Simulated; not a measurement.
# SmO, PBE +U with spin-orbit coupling: a self-consistent calculation at fixed positions

Program: an electronic-structure code (development build), plane waves with its own PAW datasets. The cell is a known structure type with other elements put in, at an estimated volume. It was generated, and needn't be a real material.

## Input

Lengths are in Å, energies in eV and positions fractional. Keys for the starting density, mixing and convergence are left out.

```yaml
crystal:
  lattice:
    - [0.0, 2.61257111, 2.61257111]
    - [2.61257111, 0.0, 2.61257111]
    - [2.61257111, 2.61257111, 0.0]
  atoms:
    - { symbol: Sm, position: [0.0, 0.0, 0.0] }
    - { symbol: O, position: [0.5, 0.5, 0.5] }
kpoints:
  mp_grid: { grid: [6, 6, 6], shift: [0.0, 0.0, 0.0] }
magnetization:
  noncollinear: true
  spin_orbit: true
scf:
  occupations: { method: gaussian, width: 0.0119 }
hamiltonian:
  pseudopotentials: { kind: paw_fr }
  xc: pbe
  hubbard:
    projectors: all-electron-ortho-atomic
    sites: [{ species: Sm, l: f, u_eff: 7.19 }]
basis:
  ecutwfc: 420
```

## Result

- Free energy: -8818.5187 eV per cell, -4409.2594 eV per atom (its zero depends on the PAW datasets)
- Energy extrapolated to zero smearing: -8818.5187 eV per cell
- Valence electrons: 22
- k-points at the start of the run: 16
- Spin: spinor wavefunctions, with every site's spin moment under 0.01 μB

Electrons near each atom are the smooth valence density's integral over a sphere (radii in Å: Sm 1.40, O 0.95). The spheres may overlap, only waves up to 11 Å⁻¹ are summed, and the values aren't ionic charges.

| Atom | Electrons |
|---|---|
| Sm 1 | 13.84 |
| O 2 | 5.59 |

Eigenvalues of the Hubbard occupation matrices (spin and orbital together):

- Sm 1 4f: 0.00 0.00 0.00 0.00 0.00 0.00 0.01 0.01 0.98 0.98 0.98 0.98 0.98 0.98

Long-wave Fourier components of the smooth valence density, as its integral over the cell times exp(-iG·r), in electrons:

| h k l | d, Å | Re | Im |
|---|---|---|---|
| 0 0 1 | 3.017 | 4.35 | 0.00 |
| 0 1 0 | 3.017 | 4.35 | 0.00 |
| 1 0 0 | 3.017 | 4.35 | 0.00 |
| 1 1 1 | 3.017 | 4.35 | 0.00 |
| 0 1 1 | 2.613 | 11.8 | 0.00 |
| 1 0 1 | 2.613 | 11.8 | 0.00 |
| 1 1 0 | 2.613 | 11.8 | 0.00 |
| 0 1 -1 | 1.847 | 7.13 | 0.00 |
| 1 0 -1 | 1.847 | 7.13 | 0.00 |
| 1 1 2 | 1.847 | 7.13 | 0.00 |
| 1 2 1 | 1.847 | 7.13 | 0.00 |
| 1 -1 0 | 1.847 | 7.13 | 0.00 |
| 2 1 1 | 1.847 | 7.13 | 0.00 |
| 0 1 2 | 1.575 | 1.20 | 0.00 |

A later search on this cell and these settings reached a state 2151 meV per atom lower, so the state above isn't the ground state. An open f shell has many self-consistent states, and a run often ends in a higher one.
